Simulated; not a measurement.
# ClI2NLi6, PBE: a self-consistent calculation at fixed positions

Program: an electronic-structure code (development build), plane waves with its own PAW datasets. The cell is a known structure type with other elements put in, at an estimated volume. It was generated, and needn't be a real material.

## Input

Lengths are in Å, energies in eV and positions fractional. Keys for the starting density, mixing and convergence are left out.

```yaml
crystal:
  lattice:
    - [0.0, 4.561029, 4.561029]
    - [4.561029, 0.0, 4.561029]
    - [4.561029, 4.561029, 0.0]
  atoms:
    - { symbol: Cl, position: [0.0, 0.0, 0.0] }
    - { symbol: I, position: [0.75, 0.75, 0.75] }
    - { symbol: I, position: [0.25, 0.25, 0.25] }
    - { symbol: "N", position: [0.5, 0.5, 0.5] }
    - { symbol: Li, position: [0.6834, 0.3166, 0.6834] }
    - { symbol: Li, position: [0.6834, 0.3166, 0.3166] }
    - { symbol: Li, position: [0.3166, 0.6834, 0.3166] }
    - { symbol: Li, position: [0.3166, 0.6834, 0.6834] }
    - { symbol: Li, position: [0.6834, 0.6834, 0.3166] }
    - { symbol: Li, position: [0.3166, 0.3166, 0.6834] }
kpoints:
  mp_grid: { grid: [4, 4, 4], shift: [0.0, 0.0, 0.0] }
magnetization:
  spin_polarized: false
scf:
  occupations: { method: fermi_dirac }
  lower_state_search: "off"
hamiltonian:
  pseudopotentials: { kind: paw }
  xc: pbe
basis:
  ecutwfc: 420
```

## Result

- Free energy: -17725.4828 eV per cell, -1772.5483 eV per atom (its zero depends on the PAW datasets)
- Energy extrapolated to zero smearing: -17725.4828 eV per cell
- Valence electrons: 64
- k-points at the start of the run: 8
- Spin: not polarised

Electrons near each atom are the smooth valence density's integral over a sphere (radii in Å: Cl 1.28, I 1.40, N 1.02, Li 1.40). The spheres may overlap, only waves up to 11 Å⁻¹ are summed, and the values aren't ionic charges.

| Atom | Electrons |
|---|---|
| Cl 1 | 6.19 |
| I 2 | 15.12 |
| I 3 | 15.12 |
| N 4 | 5.21 |
| Li 5 | 3.58 |
| Li 6 | 3.58 |
| Li 7 | 3.58 |
| Li 8 | 3.58 |
| Li 9 | 3.58 |
| Li 10 | 3.58 |

Long-wave Fourier components of the smooth valence density, as its integral over the cell times exp(-iG·r), in electrons:

| h k l | d, Å | Re | Im |
|---|---|---|---|
| 0 1 0 | 5.267 | -4.98 | 0.00 |
| 1 0 0 | 5.267 | -4.98 | 0.00 |
| 1 1 1 | 5.267 | -4.98 | 0.00 |
| 0 0 1 | 5.267 | -4.98 | 0.00 |
| 0 1 1 | 4.561 | -10.6 | 0.00 |
| 1 0 1 | 4.561 | -10.6 | 0.00 |
| 1 1 0 | 4.561 | -10.6 | 0.00 |
| 0 1 -1 | 3.225 | 28.3 | 0.00 |
| 1 0 -1 | 3.225 | 28.3 | 0.00 |
| 1 1 2 | 3.225 | 28.3 | 0.00 |
| 1 -1 0 | 3.225 | 28.3 | 0.00 |
| 1 2 1 | 3.225 | 28.3 | 0.00 |
| 2 1 1 | 3.225 | 28.3 | 0.00 |
| 0 1 2 | 2.750 | 0.08 | 0.00 |

This state isn't known to be the ground state.
